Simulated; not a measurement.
# O10V4Na2, PBE: a self-consistent calculation at fixed positions

Program: an electronic-structure code (development build), plane waves with its own PAW datasets. The cell is disordered. It was generated, and needn't be a real material.

## Input

Lengths are in Å, energies in eV and positions fractional. Keys for the starting density, mixing and convergence are left out.

```yaml
crystal:
  lattice:
    - [5.216105, -0.296241, 0.49778]
    - [0.5364, 5.646031, -0.128976]
    - [-0.696168, -0.297762, 5.413271]
  atoms:
    - { symbol: O, position: [0.512453, 0.139232, 0.285971] }
    - { symbol: O, position: [0.475102, 0.421546, 0.223541] }
    - { symbol: O, position: [0.437498, 0.71119, 0.191587] }
    - { symbol: O, position: [0.592071, 0.570985, 0.616132] }
    - { symbol: O, position: [0.193276, 0.507372, 0.166399] }
    - { symbol: O, position: [0.781252, 0.993545, 0.614042] }
    - { symbol: O, position: [0.701879, 0.290329, 0.077912] }
    - { symbol: O, position: [0.556192, 0.868609, 0.736421] }
    - { symbol: O, position: [0.651463, 0.610454, 0.963022] }
    - { symbol: O, position: [0.5813, 0.878203, 0.418032] }
    - { symbol: V, position: [0.338516, 0.159184, 0.921849] }
    - { symbol: V, position: [0.888435, 0.339944, 0.743764] }
    - { symbol: V, position: [0.834733, 0.583012, 0.319009] }
    - { symbol: V, position: [0.264571, 0.639122, 0.82323] }
    - { symbol: Na, position: [0.881409, 0.937086, 0.005797] }
    - { symbol: Na, position: [0.166888, 0.946867, 0.459678] }
kpoints:
  mp_grid: { grid: [4, 3, 4], shift: [0.5, 0.0, 0.0] }
magnetization:
  spin_polarized: false
scf:
  occupations: { method: fermi_dirac }
  lower_state_search: "off"
hamiltonian:
  pseudopotentials: { kind: paw }
  xc: pbe
basis:
  ecutwfc: 420
```

## Result

- Free energy: -20259.1197 eV per cell, -1266.1950 eV per atom (its zero depends on the PAW datasets)
- Energy extrapolated to zero smearing: -20258.8946 eV per cell
- Valence electrons: 130
- k-points at the start of the run: 24
- Spin: not polarised

Electrons near each atom are the smooth valence density's integral over a sphere (radii in Å: O 0.95, V 1.40, Na 1.40). The spheres may overlap, only waves up to 11 Å⁻¹ are summed, and the values aren't ionic charges.

| Atom | Electrons |
|---|---|
| O 1 | 5.55 |
| O 2 | 5.73 |
| O 3 | 5.65 |
| O 4 | 5.60 |
| O 5 | 5.66 |
| O 6 | 5.67 |
| O 7 | 5.68 |
| O 8 | 5.65 |
| O 9 | 5.62 |
| O 10 | 5.64 |
| V 11 | 12.09 |
| V 12 | 12.19 |
| V 13 | 12.33 |
| V 14 | 12.30 |
| Na 15 | 8.79 |
| Na 16 | 8.65 |

Long-wave Fourier components of the smooth valence density, as the integral over the cell of the density times exp(-iG·r), in electrons:

| h k l | d, Å | Re | Im |
|---|---|---|---|
| 0 1 0 | 5.647 | -7.29 | 8.27 |
| 0 0 1 | 5.442 | 10.9 | 2.32 |
| 1 0 0 | 5.243 | -14.6 | 9.48 |
| 0 1 -1 | 4.103 | -9.93 | -14.5 |
| 1 1 0 | 3.908 | 0.82 | -7.09 |
| 1 0 -1 | 3.827 | -5.56 | -13.5 |
| 1 -1 0 | 3.780 | -1.88 | 0.54 |
| 0 1 1 | 3.757 | -4.36 | -3.40 |
| 1 0 1 | 3.727 | -1.27 | -0.58 |
| 1 1 -1 | 3.303 | -5.07 | 6.97 |
| 1 -1 1 | 3.164 | -11.7 | -3.26 |
| 1 1 1 | 3.060 | 11.3 | 15.9 |
| 1 -1 -1 | 3.049 | 19.8 | 7.81 |
| 0 2 0 | 2.824 | 11.4 | -5.76 |

This state isn't known to be the ground state.
